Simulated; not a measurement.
# SrAs2Ni2O8, PBEsol: a self-consistent calculation at fixed positions

Program: an electronic-structure code (development build), plane waves with its own PAW datasets. The cell is a slab in vacuum. It was generated, and needn't be a real material.

## Input

Lengths are in Å, energies in eV and positions fractional. Keys for the starting density, mixing and convergence are left out.

```yaml
crystal:
  lattice:
    - [4.84367, 0.0, 0.0]
    - [-2.252069, -4.304314, 0.0]
    - [0.0, 0.0, 23.65994714]
  atoms:
    - { symbol: Sr, position: [0.149818, 0.835136, 0.47528829] }
    - { symbol: As, position: [0.807284, 0.198176, 0.56556019] }
    - { symbol: As, position: [0.511141, 0.531665, 0.38512219] }
    - { symbol: Ni, position: [0.136838, 0.804846, 0.6402923] }
    - { symbol: Ni, position: [0.485574, 0.494253, 0.64074307] }
    - { symbol: O, position: [0.819057, 0.128358, 0.50037575] }
    - { symbol: O, position: [0.480401, 0.532434, 0.45569731] }
    - { symbol: O, position: [0.477843, 0.157219, 0.59633265] }
    - { symbol: O, position: [0.111298, 0.501831, 0.59636984] }
    - { symbol: O, position: [0.756812, 0.796179, 0.59181402] }
    - { symbol: O, position: [0.811023, 0.542253, 0.3635723] }
    - { symbol: O, position: [0.116411, 0.168789, 0.35925693] }
    - { symbol: O, position: [0.454982, 0.854123, 0.36505606] }
kpoints:
  mp_grid: { grid: [4, 4, 1], shift: [0.5, 0.0, 0.0] }
magnetization:
  spin_polarized: false
scf:
  occupations: { method: gaussian, width: 0.0139 }
  lower_state_search: "off"
hamiltonian:
  pseudopotentials: { kind: paw }
  xc: pbesol
efield:
  axis: 3
  dipole_correction: true
basis:
  ecutwfc: 420
```

## Result

- Free energy: -29201.5812 eV per cell, -2246.2755 eV per atom (its zero depends on the PAW datasets)
- Energy extrapolated to zero smearing: -29201.5788 eV per cell
- Valence electrons: 124
- k-points at the start of the run: 8
- Spin: not polarised

Electrons near each atom are the smooth valence density's integral over a sphere (radii in Å: Sr 1.40, As 1.40, Ni 1.38, O 0.95). The spheres may overlap, only waves up to 11 Å⁻¹ are summed, and the values aren't ionic charges.

| Atom | Electrons |
|---|---|
| Sr 1 | 7.90 |
| As 2 | 16.69 |
| As 3 | 16.74 |
| Ni 4 | 17.81 |
| Ni 5 | 17.72 |
| O 6 | 5.81 |
| O 7 | 5.74 |
| O 8 | 5.79 |
| O 9 | 5.83 |
| O 10 | 5.60 |
| O 11 | 5.83 |
| O 12 | 5.27 |
| O 13 | 5.46 |

Long-wave Fourier components of the smooth valence density, as its integral over the cell times exp(-iG·r), in electrons:

| h k l | d, Å | Re | Im |
|---|---|---|---|
| 0 0 1 | 23.660 | -95.3 | 17.0 |
| 0 0 2 | 11.830 | 28.3 | -23.8 |
| 0 0 3 | 7.887 | 34.5 | 17.6 |
| 0 0 4 | 5.915 | -57.8 | -4.30 |
| 0 0 5 | 4.732 | 36.6 | -6.84 |
| 0 1 0 | 4.304 | -16.5 | 9.70 |
| 1 0 0 | 4.292 | -12.3 | -1.07 |
| 0 1 1 | 4.235 | 6.75 | -3.49 |
| 0 1 -1 | 4.235 | 13.4 | -5.58 |
| 1 0 1 | 4.223 | 12.4 | 2.26 |
| 1 0 -1 | 4.223 | 3.27 | -7.37 |
| 1 -1 0 | 4.150 | 9.70 | -3.29 |
| 1 -1 1 | 4.087 | 2.16 | -7.49 |
| 1 -1 -1 | 4.087 | -11.7 | 6.59 |

This state isn't known to be the ground state.
